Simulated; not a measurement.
# Al2Ag2Te4, PBE: a self-consistent calculation at fixed positions

Program: an electronic-structure code (development build), plane waves with its own PAW datasets. The cell is strained, with displaced atoms. It was generated, and needn't be a real material.

## Input

Lengths are in Å, energies in eV and positions fractional. Keys for the starting density, mixing and convergence are left out.

```yaml
crystal:
  lattice:
    - [-0.155543, 6.403636, 0.043593]
    - [6.428747, -0.155543, 0.10342]
    - [3.039441, 3.083091, -5.785562]
  atoms:
    - { symbol: Al, position: [0.501447, 0.467546, 0.000323] }
    - { symbol: Al, position: [0.254851, 0.740523, 0.499639] }
    - { symbol: Ag, position: [0.022679, 0.038669, 0.977843] }
    - { symbol: Ag, position: [0.741588, 0.26106, 0.521323] }
    - { symbol: Te, position: [0.386637, 0.393755, 0.725874] }
    - { symbol: Te, position: [0.598913, 0.114355, 0.266941] }
    - { symbol: Te, position: [0.8531, 0.867023, 0.740076] }
    - { symbol: Te, position: [0.147892, 0.680033, 0.222393] }
kpoints:
  mp_grid: { grid: [3, 3, 3], shift: [0.5, 0.5, 0.5] }
magnetization:
  spin_polarized: false
scf:
  occupations: { method: fermi_dirac }
  lower_state_search: "off"
hamiltonian:
  pseudopotentials: { kind: paw }
  xc: pbe
basis:
  ecutwfc: 420
```

## Result

- Free energy: -44177.8822 eV per cell, -5522.2353 eV per atom (its zero depends on the PAW datasets)
- Energy extrapolated to zero smearing: -44177.8820 eV per cell
- Valence electrons: 108
- k-points at the start of the run: 14
- Spin: not polarised

Electrons near each atom are the smooth valence density's integral over a sphere (radii in Å: Al 1.40, Ag 1.40, Te 1.40). The spheres may overlap, only waves up to 11 Å⁻¹ are summed, and the values aren't ionic charges.

| Atom | Electrons |
|---|---|
| Al 1 | 1.96 |
| Al 2 | 2.10 |
| Ag 3 | 18.12 |
| Ag 4 | 18.13 |
| Te 5 | 14.34 |
| Te 6 | 14.22 |
| Te 7 | 14.16 |
| Te 8 | 14.20 |

Long-wave Fourier components of the smooth valence density, as the integral over the cell of the density times exp(-iG·r), in electrons:

| h k l | d, Å | Re | Im |
|---|---|---|---|
| 0 0 1 | 5.856 | -2.01 | 4.65 |
| 0 1 0 | 5.710 | 16.1 | -14.3 |
| 1 0 0 | 5.650 | 8.91 | 11.6 |
| 1 0 1 | 5.580 | 12.3 | -15.9 |
| 0 1 1 | 5.553 | 18.8 | 10.3 |
| 1 -1 0 | 4.647 | 0.24 | -2.60 |
| 1 1 1 | 4.425 | -0.62 | -6.09 |
| 1 -1 1 | 3.663 | 22.3 | 45.9 |
| 1 -1 -1 | 3.617 | 31.2 | -40.4 |
| 1 1 0 | 3.588 | 31.5 | 35.9 |
| 1 1 2 | 3.475 | 31.7 | -46.7 |
| 0 1 -1 | 3.386 | 9.29 | 15.1 |
| 1 0 -1 | 3.355 | 21.4 | -18.8 |
| 1 0 2 | 3.311 | 14.3 | 12.3 |

This state isn't known to be the ground state.
